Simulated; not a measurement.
# As2O8Tb2, a composed functional: a self-consistent calculation at fixed positions

Program: an electronic-structure code (development build), plane waves with its own PAW datasets. The cell matches entry 2106429 of the Crystallography Open Database, at 1.022 times its volume per atom.

## Input

Lengths are in Å, energies in eV and positions fractional. Keys for the starting density, mixing and convergence are left out.

```yaml
crystal:
  lattice:
    - [-3.570381, 3.570381, 3.182625]
    - [3.570381, -3.570381, 3.182625]
    - [3.570381, 3.570381, -3.182625]
  atoms:
    - { symbol: As, position: [0.5, 0.5, 0.0] }
    - { symbol: As, position: [0.25, 0.75, 0.5] }
    - { symbol: O, position: [0.511, 0.33, 0.181] }
    - { symbol: O, position: [0.08, 0.399, 0.319] }
    - { symbol: O, position: [0.149, 0.33, 0.819] }
    - { symbol: O, position: [0.08, 0.761, 0.681] }
    - { symbol: O, position: [0.239, 0.92, 0.319] }
    - { symbol: O, position: [0.67, 0.489, 0.819] }
    - { symbol: O, position: [0.601, 0.92, 0.681] }
    - { symbol: O, position: [0.67, 0.851, 0.181] }
    - { symbol: Tb, position: [0.0, 0.0, 0.0] }
    - { symbol: Tb, position: [0.75, 0.25, 0.5] }
kpoints:
  mp_grid: { grid: [4, 4, 4], shift: [0.0, 0.0, 0.0] }
magnetization:
  spin_polarized: false
scf:
  occupations: { method: gaussian, width: 0.0125 }
  lower_state_search: "off"
hamiltonian:
  pseudopotentials: { kind: paw }
  xc: { exchange: { pbe: 0.14, slater: 0.86 }, correlation: pbe }
basis:
  ecutwfc: 420
```

## Result

- Free energy: -33301.5802 eV per cell, -2775.1317 eV per atom (its zero depends on the PAW datasets)
- Energy extrapolated to zero smearing: -33301.5720 eV per cell
- Valence electrons: 116
- k-points at the start of the run: 13
- Spin: not polarised

Electrons near each atom are the smooth valence density's integral over a sphere (radii in Å: As 1.40, O 0.95, Tb 1.40). The spheres may overlap, only waves up to 11 Å⁻¹ are summed, and the values aren't ionic charges.

| Atom | Electrons |
|---|---|
| As 1 | 16.91 |
| As 2 | 16.91 |
| O 3 | 5.73 |
| O 4 | 5.73 |
| O 5 | 5.73 |
| O 6 | 5.73 |
| O 7 | 5.73 |
| O 8 | 5.73 |
| O 9 | 5.73 |
| O 10 | 5.73 |
| Tb 11 | 16.82 |
| Tb 12 | 16.82 |

Long-wave Fourier components of the smooth valence density, as its integral over the cell times exp(-iG·r), in electrons:

| h k l | d, Å | Re | Im |
|---|---|---|---|
| 1 0 -1 | 4.752 | 0.90 | -0.90 |
| 0 1 0 | 4.752 | 0.90 | -0.90 |
| 0 1 -1 | 4.752 | 0.90 | 0.90 |
| 1 0 0 | 4.752 | 0.90 | 0.90 |
| 1 -1 1 | 3.570 | 54.3 | 0.00 |
| 1 -1 -1 | 3.570 | 54.3 | 0.00 |
| 0 1 1 | 2.854 | -5.45 | -5.45 |
| 0 1 -2 | 2.854 | -5.45 | 5.45 |
| 1 0 1 | 2.854 | -5.45 | 5.45 |
| 1 0 -2 | 2.854 | -5.45 | -5.45 |
| 1 -2 0 | 2.854 | -5.45 | 5.45 |
| 1 -2 1 | 2.854 | -5.45 | -5.45 |
| 2 -1 0 | 2.854 | -5.45 | 5.45 |
| 2 -1 -1 | 2.854 | -5.45 | -5.45 |

This state isn't known to be the ground state.
